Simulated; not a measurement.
# Si4Tb2, PBE: a self-consistent calculation at fixed positions

Program: an electronic-structure code (development build), plane waves with its own PAW datasets. The cell matches entry 1529988 of the Crystallography Open Database, at 0.996 times its volume per atom.

## Input

Lengths are in Å, energies in eV and positions fractional. Keys for the starting density, mixing and convergence are left out.

```yaml
crystal:
  lattice:
    - [1.92113146, 3.32749758, 0.0]
    - [5.76339439, -3.32749758, 0.0]
    - [0.0, 0.0, 4.14089475]
  atoms:
    - { symbol: Si, position: [0.0, 0.3333, 0.5], spin: 0.0 }
    - { symbol: Si, position: [0.5, 0.8333, 0.5], spin: 0.0 }
    - { symbol: Si, position: [0.49995, 0.16665, 0.5], spin: 0.0 }
    - { symbol: Si, position: [0.99995, 0.66665, 0.5], spin: 0.0 }
    - { symbol: Tb, position: [0.0, 0.0, 0.0], spin: 6.0 }
    - { symbol: Tb, position: [0.5, 0.5, 0.0], spin: -6.0 }
kpoints:
  mp_grid: { grid: [5, 3, 4], shift: [0.0, 0.5, 0.5] }
magnetization:
  spin_polarized: true
scf:
  occupations: { method: gaussian, width: 0.0475 }
hamiltonian:
  pseudopotentials: { kind: paw }
  xc: pbe
basis:
  ecutwfc: 420
```

## Result

- Free energy: -22433.6119 eV per cell, -3738.9353 eV per atom (its zero depends on the PAW datasets)
- Energy extrapolated to zero smearing: -22433.6084 eV per cell
- Valence electrons: 54
- k-points at the start of the run: 16
- Spin: collinear
- Total spin moment of the cell: about 0.0 μB

Electrons near each atom are the smooth valence density's integral over a sphere (radii in Å: Si 1.40, Tb 1.40). The spheres may overlap, only waves up to 11 Å⁻¹ are summed, and the values aren't ionic charges. The spin moments are the program's own, from other spheres that don't overlap.

| Atom | Electrons | Spin moment, μB |
|---|---|---|
| Si 1 | 3.94 | 0.01 |
| Si 2 | 3.94 | -0.01 |
| Si 3 | 3.94 | -0.01 |
| Si 4 | 3.94 | 0.01 |
| Tb 5 | 16.89 | 5.82 |
| Tb 6 | 16.89 | -5.82 |

Long-wave Fourier components of the smooth valence density, as its integral over the cell times exp(-iG·r), in electrons:

| h k l | d, Å | Re | Im |
|---|---|---|---|
| 0 0 1 | 4.141 | 20.0 | 0.00 |
| 1 -1 0 | 3.328 | 22.0 | 0.00 |
| 0 2 0 | 3.328 | 22.0 | 0.00 |
| 1 1 0 | 3.328 | 22.0 | 0.00 |
| 1 -1 1 | 2.594 | 21.6 | 0.00 |
| 1 -1 -1 | 2.594 | 21.6 | 0.00 |
| 0 2 1 | 2.594 | 21.6 | 0.00 |
| 0 2 -1 | 2.594 | 21.6 | 0.00 |
| 1 1 1 | 2.594 | 21.6 | 0.00 |
| 1 1 -1 | 2.594 | 21.6 | 0.00 |
| 0 0 2 | 2.070 | 16.2 | 0.00 |
| 1 -3 0 | 1.921 | 14.2 | 0.00 |
| 2 0 0 | 1.921 | 14.2 | 0.00 |
| 1 3 0 | 1.921 | 14.2 | 0.00 |

This state isn't known to be the ground state. An open f shell has many self-consistent states, and a run often ends in a higher one.
